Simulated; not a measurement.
# Ir4Y2Si3, LDA: a self-consistent calculation at fixed positions

Program: an electronic-structure code (development build), plane waves with its own PAW datasets. The cell is a crystal's, with a point defect. It was generated, and needn't be a real material.

## Input

Lengths are in Å, energies in eV and positions fractional. Keys for the starting density, mixing and convergence are left out.

```yaml
crystal:
  lattice:
    - [4.136318, 0.002725, -0.003471]
    - [0.002725, 4.119595, -0.006817]
    - [-0.008285, -0.016273, 9.876791]
  atoms:
    - { symbol: Ir, position: [0.777647, 0.295714, 0.00537] }
    - { symbol: Ir, position: [0.216424, 0.740511, 0.001703] }
    - { symbol: Ir, position: [0.252479, 0.226665, 0.628975] }
    - { symbol: Ir, position: [0.738113, 0.763061, 0.357883] }
    - { symbol: "Y", position: [0.243357, 0.215511, 0.265973] }
    - { symbol: "Y", position: [0.746123, 0.772234, 0.748338] }
    - { symbol: Si, position: [0.246169, 0.738379, 0.490113] }
    - { symbol: Si, position: [0.254953, 0.274398, 0.85272] }
    - { symbol: Si, position: [0.777728, 0.781924, 0.141727] }
kpoints:
  mp_grid: { grid: [4, 5, 2], shift: [0.0, 0.5, 0.5] }
magnetization:
  spin_polarized: false
scf:
  occupations: { method: fermi_dirac }
  lower_state_search: "off"
hamiltonian:
  pseudopotentials: { kind: paw }
  xc: lda
basis:
  ecutwfc: 420
```

## Result

- Free energy: -55977.3156 eV per cell, -6219.7017 eV per atom (its zero depends on the PAW datasets)
- Energy extrapolated to zero smearing: -55977.2255 eV per cell
- Valence electrons: 102
- k-points at the start of the run: 20
- Spin: not polarised

Electrons near each atom are the smooth valence density's integral over a sphere (radii in Å: Ir 1.40, Y 1.40, Si 1.40). The spheres may overlap, only waves up to 11 Å⁻¹ are summed, and the values aren't ionic charges.

| Atom | Electrons |
|---|---|
| Ir 1 | 16.13 |
| Ir 2 | 16.17 |
| Ir 3 | 16.13 |
| Ir 4 | 16.26 |
| Y 5 | 8.89 |
| Y 6 | 8.82 |
| Si 7 | 3.69 |
| Si 8 | 3.98 |
| Si 9 | 4.36 |

Long-wave Fourier components of the smooth valence density, as its integral over the cell times exp(-iG·r), in electrons:

| h k l | d, Å | Re | Im |
|---|---|---|---|
| 0 0 1 | 9.877 | 10.7 | -1.70 |
| 0 0 2 | 4.938 | 9.35 | 0.16 |
| 1 0 0 | 4.136 | 4.20 | -1.98 |
| 0 1 0 | 4.120 | 1.07 | 2.64 |
| 1 0 -1 | 3.817 | -2.60 | 3.52 |
| 1 0 1 | 3.813 | 13.5 | 2.99 |
| 0 1 -1 | 3.807 | -13.8 | 0.43 |
| 0 1 1 | 3.798 | 1.84 | -0.28 |
| 0 0 3 | 3.292 | 37.8 | 0.18 |
| 1 0 -2 | 3.174 | 20.6 | -1.90 |
| 0 1 -2 | 3.168 | 11.8 | 0.49 |
| 1 0 2 | 3.168 | -12.4 | -3.84 |
| 0 1 2 | 3.158 | -23.6 | -0.91 |
| 1 1 0 | 2.921 | -12.0 | -2.94 |

This state isn't known to be the ground state.
